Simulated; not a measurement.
# Cr2Te2, r2SCAN: a self-consistent calculation at fixed positions

Program: an electronic-structure code (development build), plane waves with its own PAW datasets. The cell is strained, with displaced atoms. It was generated, and needn't be a real material.

## Input

Lengths are in Å, energies in eV and positions fractional. Keys for the starting density, mixing and convergence are left out.

```yaml
crystal:
  lattice:
    - [3.763818, -0.002708, 0.000375]
    - [-1.884254, 3.266878, 0.006208]
    - [0.000574, 0.011302, 5.800893]
  atoms:
    - { symbol: Cr, position: [0.06217, 0.078765, 0.996048] }
    - { symbol: Cr, position: [0.051899, 0.019454, 0.435026] }
    - { symbol: Te, position: [0.325072, 0.690319, 0.249306] }
    - { symbol: Te, position: [0.698741, 0.34327, 0.790087] }
kpoints:
  mp_grid: { grid: [6, 6, 3], shift: [0.0, 0.0, 0.0] }
magnetization:
  spin_polarized: false
scf:
  occupations: { method: fermi_dirac }
  lower_state_search: "off"
hamiltonian:
  pseudopotentials: { kind: paw }
  xc: r2scan
basis:
  ecutwfc: 500
```

## Result

- Free energy: -20751.5380 eV per cell, -5187.8845 eV per atom (its zero depends on the PAW datasets)
- Energy extrapolated to zero smearing: -20751.4316 eV per cell
- Valence electrons: 60
- k-points at the start of the run: 56
- Spin: not polarised

Electrons near each atom are the smooth valence density's integral over a sphere (radii in Å: Cr 1.40, Te 1.40). The spheres may overlap, only waves up to 11 Å⁻¹ are summed, and the values aren't ionic charges.

| Atom | Electrons |
|---|---|
| Cr 1 | 14.03 |
| Cr 2 | 13.80 |
| Te 3 | 14.65 |
| Te 4 | 14.43 |

Long-wave Fourier components of the smooth valence density, as the integral over the cell of the density times exp(-iG·r), in electrons:

| h k l | d, Å | Re | Im |
|---|---|---|---|
| 0 0 1 | 5.801 | 4.49 | -5.08 |
| 0 1 0 | 3.265 | 9.39 | -5.01 |
| 1 -1 0 | 3.263 | 6.81 | -1.39 |
| 1 0 0 | 3.259 | 10.9 | -6.46 |
| 0 0 2 | 2.900 | -1.65 | 11.7 |
| 0 1 1 | 2.850 | 13.7 | -10.2 |
| 1 -1 -1 | 2.846 | -13.2 | 3.72 |
| 1 0 1 | 2.844 | -17.5 | -0.69 |
| 1 -1 1 | 2.842 | 12.2 | -1.84 |
| 0 1 -1 | 2.841 | -16.7 | -0.25 |
| 1 0 -1 | 2.839 | 17.1 | 3.25 |
| 0 1 2 | 2.173 | 20.4 | -1.52 |
| 1 -1 -2 | 2.170 | 16.3 | -4.17 |
| 1 0 2 | 2.169 | 14.9 | 0.45 |

This state isn't known to be the ground state. Spin polarisation was switched off, and a magnetic state may lie much lower.
